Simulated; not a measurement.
# Nd2S4Rb2, PBE: a self-consistent calculation at fixed positions

Program: an electronic-structure code (development build), plane waves with its own PAW datasets. The cell is a known structure type with other elements put in, at an estimated volume. It was generated, and needn't be a real material.

## Input

Lengths are in Å, energies in eV and positions fractional. Keys for the starting density, mixing and convergence are left out.

```yaml
crystal:
  lattice:
    - [0.0, 7.11679831, 0.0]
    - [-2.05444453, 1.18613305, 7.56387687]
    - [2.05444453, 1.18613305, 7.56387687]
  atoms:
    - { symbol: Nd, position: [0.25, 0.25, 0.25], spin: -6.0 }
    - { symbol: Nd, position: [0.75, 0.75, 0.75], spin: -6.0 }
    - { symbol: S, position: [0.38395, 0.84815, 0.84815] }
    - { symbol: S, position: [0.88395, 0.34815, 0.34815] }
    - { symbol: S, position: [0.11605, 0.65185, 0.65185] }
    - { symbol: S, position: [0.61605, 0.15185, 0.15185] }
    - { symbol: Rb, position: [0.0, 0.0, 0.0] }
    - { symbol: Rb, position: [0.5, 0.5, 0.5] }
kpoints:
  mp_grid: { grid: [3, 5, 5], shift: [0.5, 0.5, 0.5] }
magnetization:
  spin_polarized: true
scf:
  occupations: { method: fermi_dirac }
  lower_state_search: "off"
hamiltonian:
  pseudopotentials: { kind: paw }
  xc: pbe
basis:
  ecutwfc: 420
```

## Result

- Free energy: -24819.3371 eV per cell, -3102.4171 eV per atom (its zero depends on the PAW datasets)
- Valence electrons: 70
- Spin: collinear
- Total spin moment of the cell: about -6.0 μB

Electrons near each atom are the smooth valence density's integral over a sphere (radii in Å: Nd 1.40, S 1.32, Rb 1.40). The spheres may overlap, only waves up to 11 Å⁻¹ are summed, and the values aren't ionic charges. The spin moments are the program's own, from other spheres that don't overlap.

| Atom | Electrons | Spin moment, μB |
|---|---|---|
| Nd 1 | 11.53 | -3.03 |
| Nd 2 | 11.53 | -3.03 |
| S 3 | 5.40 | 0.05 |
| S 4 | 5.40 | 0.05 |
| S 5 | 5.40 | 0.05 |
| S 6 | 5.40 | 0.05 |
| Rb 7 | 7.49 | 0.00 |
| Rb 8 | 7.49 | 0.00 |

Long-wave Fourier components of the smooth valence density, as its integral over the cell times exp(-iG·r), in electrons:

| h k l | d, Å | Re | Im |
|---|---|---|---|
| 0 1 1 | 7.564 | -15.9 | 0.00 |
| 0 2 2 | 3.782 | 15.7 | 0.00 |
| 1 0 1 | 3.515 | -3.97 | 0.00 |
| 1 1 0 | 3.515 | -3.97 | 0.00 |
| 2 0 0 | 3.515 | -3.97 | 0.00 |
| 1 0 -1 | 3.395 | 12.0 | 0.00 |
| 1 -1 0 | 3.395 | 12.0 | 0.00 |
| 2 1 1 | 3.395 | 12.0 | 0.00 |
| 1 1 2 | 3.014 | 31.5 | 0.00 |
| 1 2 1 | 3.014 | 31.5 | 0.00 |
| 2 -1 -1 | 3.014 | 31.5 | 0.00 |
| 1 -2 -1 | 2.800 | 0.61 | 0.00 |
| 1 -1 -2 | 2.800 | 0.61 | 0.00 |
| 2 2 2 | 2.800 | 0.61 | 0.00 |

This state isn't known to be the ground state. An open f shell has many self-consistent states, and a run often ends in a higher one.
